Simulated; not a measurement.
# SnLuPd2, r2SCAN: a self-consistent calculation at fixed positions

Program: an electronic-structure code (development build), plane waves with its own PAW datasets. The cell is strained, with displaced atoms. It was generated, and needn't be a real material.

## Input

Lengths are in Å, energies in eV and positions fractional. Keys for the starting density, mixing and convergence are left out.

```yaml
crystal:
  lattice:
    - [-0.006282, 3.350451, 3.358369]
    - [3.132516, 0.051272, 3.300815]
    - [3.173388, 3.33377, 0.010399]
  atoms:
    - { symbol: Sn, position: [0.47956, 0.499186, 0.510952] }
    - { symbol: Lu, position: [0.009901, 0.987437, 0.019724] }
    - { symbol: Pd, position: [0.261823, 0.232888, 0.254962] }
    - { symbol: Pd, position: [0.747532, 0.75611, 0.762562] }
kpoints:
  mp_grid: { grid: [5, 5, 5], shift: [0.5, 0.0, 0.0] }
magnetization:
  spin_polarized: false
scf:
  occupations: { method: fermi_dirac }
  lower_state_search: "off"
hamiltonian:
  pseudopotentials: { kind: paw }
  xc: r2scan
basis:
  ecutwfc: 500
```

## Result

- Free energy: -34757.2430 eV per cell, -8689.3108 eV per atom (its zero depends on the PAW datasets)
- Energy extrapolated to zero smearing: -34757.2194 eV per cell
- Valence electrons: 75
- k-points at the start of the run: 63
- Spin: not polarised

Electrons near each atom are the smooth valence density's integral over a sphere (radii in Å: Sn 1.40, Lu 1.40, Pd 1.40). The spheres may overlap, only waves up to 11 Å⁻¹ are summed, and the values aren't ionic charges.

| Atom | Electrons |
|---|---|
| Sn 1 | 12.45 |
| Lu 2 | 23.06 |
| Pd 3 | 17.51 |
| Pd 4 | 17.51 |

Long-wave Fourier components of the smooth valence density, as its integral over the cell times exp(-iG·r), in electrons:

| h k l | d, Å | Re | Im |
|---|---|---|---|
| 1 0 0 | 3.797 | 8.44 | -2.41 |
| 1 1 1 | 3.787 | 8.11 | -2.63 |
| 0 0 1 | 3.775 | 10.1 | -1.76 |
| 0 1 0 | 3.711 | 11.5 | 1.53 |
| 1 1 0 | 3.324 | 1.78 | 1.36 |
| 1 0 1 | 3.316 | 1.62 | -0.71 |
| 0 1 1 | 3.156 | 1.95 | -0.85 |
| 2 1 1 | 2.372 | 39.2 | -2.71 |
| 0 1 -1 | 2.324 | 38.4 | 4.98 |
| 1 0 -1 | 2.305 | 38.3 | 2.55 |
| 1 1 2 | 2.299 | 37.8 | -5.16 |
| 1 -1 0 | 2.274 | 37.6 | -2.36 |
| 1 2 1 | 2.272 | 37.7 | -0.24 |
| 2 1 0 | 2.011 | 7.77 | -1.94 |

This state isn't known to be the ground state.
